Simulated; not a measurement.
# Ge4Cu2Ni4, a composed functional: a self-consistent calculation at fixed positions

Program: an electronic-structure code (development build), plane waves with its own PAW datasets. The cell is a known structure type with other elements put in, at an estimated volume. It was generated, and needn't be a real material.

## Input

Lengths are in Å, energies in eV and positions fractional. Keys for the starting density, mixing and convergence are left out.

```yaml
crystal:
  lattice:
    - [5.008112, 0.0, 0.0]
    - [0.0, 3.994015, 0.0]
    - [0.0, 0.0, 6.817995]
  atoms:
    - { symbol: Ge, position: [0.25, 0.5, 0.803] }
    - { symbol: Ge, position: [0.75, 0.5, 0.197] }
    - { symbol: Cu, position: [0.0, 0.0, 0.0] }
    - { symbol: Cu, position: [0.5, 0.0, 0.0] }
    - { symbol: Ni, position: [0.25, 0.5, 0.154] }
    - { symbol: Ni, position: [0.75, 0.5, 0.846] }
    - { symbol: Ni, position: [0.0, 0.5, 0.5] }
    - { symbol: Ni, position: [0.5, 0.5, 0.5] }
    - { symbol: Ge, position: [0.25, 0.0, 0.374] }
    - { symbol: Ge, position: [0.75, 0.0, 0.626] }
kpoints:
  mp_grid: { grid: [4, 5, 3], shift: [0.5, 0.0, 0.5] }
magnetization:
  spin_polarized: false
scf:
  occupations: { method: fermi_dirac, width: 0.0412 }
  lower_state_search: "off"
hamiltonian:
  pseudopotentials: { kind: paw }
  xc:
    exchange: { pbe: { weight: 1.0, kappa: 0.461, mu: 0.1752 } }
    correlation: pbe
basis:
  ecutwfc: 420
```

## Result

- Free energy: -53548.9819 eV per cell, -5354.8982 eV per atom (its zero depends on the PAW datasets)
- Energy extrapolated to zero smearing: -53548.9611 eV per cell
- Valence electrons: 166
- k-points at the start of the run: 12
- Spin: not polarised

Electrons near each atom are the smooth valence density's integral over a sphere (radii in Å: Ge 1.40, Cu 1.40, Ni 1.38). The spheres may overlap, only waves up to 11 Å⁻¹ are summed, and the values aren't ionic charges.

| Atom | Electrons |
|---|---|
| Ge 1 | 13.11 |
| Ge 2 | 13.11 |
| Cu 3 | 18.75 |
| Cu 4 | 18.75 |
| Ni 5 | 17.98 |
| Ni 6 | 17.98 |
| Ni 7 | 18.05 |
| Ni 8 | 18.05 |
| Ge 9 | 13.01 |
| Ge 10 | 13.01 |

Long-wave Fourier components of the smooth valence density, as its integral over the cell times exp(-iG·r), in electrons:

| h k l | d, Å | Re | Im |
|---|---|---|---|
| 0 0 1 | 6.818 | 11.5 | 0.00 |
| 1 0 1 | 4.036 | -20.0 | 0.00 |
| 1 0 -1 | 4.036 | 20.0 | 0.00 |
| 0 1 0 | 3.994 | -28.6 | 0.00 |
| 0 1 1 | 3.446 | 22.0 | 0.00 |
| 0 1 -1 | 3.446 | 22.0 | 0.00 |
| 0 0 2 | 3.409 | 32.8 | 0.00 |
| 1 1 1 | 2.839 | -9.07 | 0.00 |
| 1 1 -1 | 2.839 | 9.07 | 0.00 |
| 1 -1 1 | 2.839 | -9.07 | 0.00 |
| 1 -1 -1 | 2.839 | 9.07 | 0.00 |
| 1 0 2 | 2.818 | 5.31 | 0.00 |
| 1 0 -2 | 2.818 | -5.31 | 0.00 |
| 0 1 2 | 2.593 | 24.5 | 0.00 |

This state isn't known to be the ground state.
